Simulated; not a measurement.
# Si2CuVLu2, HSE06: a self-consistent calculation at fixed positions

Program: an electronic-structure code (development build), plane waves with its own PAW datasets. The cell is a crystal's, with a point defect. It was generated, and needn't be a real material.

## Input

Lengths are in Å, energies in eV and positions fractional. Keys for the starting density, mixing and convergence are left out.

```yaml
crystal:
  lattice:
    - [2.108709, 3.652145, -0.036913]
    - [-2.14952, 3.675707, -0.012864]
    - [-0.040994, -0.048987, 7.128727]
  atoms:
    - { symbol: Si, position: [0.327917, 0.348864, 0.741795] }
    - { symbol: Si, position: [0.661391, 0.671395, 0.26241] }
    - { symbol: Cu, position: [0.342812, 0.322068, 0.248694], spin: 1.0 }
    - { symbol: V, position: [0.661299, 0.655316, 0.75568], spin: -2.0 }
    - { symbol: Lu, position: [0.991726, 2.7e-05, 0.988179] }
    - { symbol: Lu, position: [0.998691, 0.994183, 0.497689] }
kpoints:
  mp_grid: { grid: [3, 3, 2], shift: [0, 0, 0] }
magnetization:
  spin_polarized: true
scf:
  occupations: { method: gaussian, width: 0.2872 }
hamiltonian:
  pseudopotentials: { kind: paw }
  xc: hse06
basis:
  ecutwfc: 420
```

## Result

The hybrid ran on the mesh above. Its free energy and density were then corrected to a 5×5×3 mesh, by adding the change that a PBE run showed between the two meshes.

- Free energy: -40275.1119 eV per cell, -6712.5186 eV per atom (its zero depends on the PAW datasets)
- Valence electrons: 90
- k-points at the start of the run: 10
- Spin: collinear
- Total spin moment of the cell: about -3.4 μB

Electrons near each atom are the smooth valence density's integral over a sphere (radii in Å: Si 1.40, Cu 1.40, V 1.40, Lu 1.40). The spheres may overlap, only waves up to 11 Å⁻¹ are summed, and the values aren't ionic charges. The spin moments are the program's own, from other spheres that don't overlap.

| Atom | Electrons | Spin moment, μB |
|---|---|---|
| Si 1 | 3.63 | 0.06 |
| Si 2 | 3.38 | 0.06 |
| Cu 3 | 18.73 | 0.03 |
| V 4 | 12.37 | -2.29 |
| Lu 5 | 22.86 | -0.10 |
| Lu 6 | 22.88 | -0.03 |

Long-wave Fourier components of the smooth valence density, as its integral over the cell times exp(-iG·r), in electrons:

| h k l | d, Å | Re | Im |
|---|---|---|---|
| 0 0 1 | 7.128 | 0.08 | -4.73 |
| 0 1 0 | 3.699 | 24.0 | -5.52 |
| 1 0 0 | 3.664 | 22.6 | -4.03 |
| 1 1 0 | 3.663 | 24.5 | 6.80 |
| 0 0 2 | 3.564 | 8.88 | 3.86 |
| 0 1 1 | 3.288 | -18.8 | 2.01 |
| 1 0 -1 | 3.281 | 17.6 | -3.90 |
| 0 1 -1 | 3.279 | 18.5 | -3.11 |
| 1 1 -1 | 3.277 | -18.8 | -5.33 |
| 1 1 1 | 3.240 | 18.4 | 5.26 |
| 1 0 1 | 3.236 | -18.0 | 5.73 |
| 1 0 -2 | 2.576 | 43.7 | 3.47 |
| 1 1 -2 | 2.572 | 40.6 | -6.09 |
| 0 1 2 | 2.571 | 40.7 | 9.18 |

This state isn't known to be the ground state.
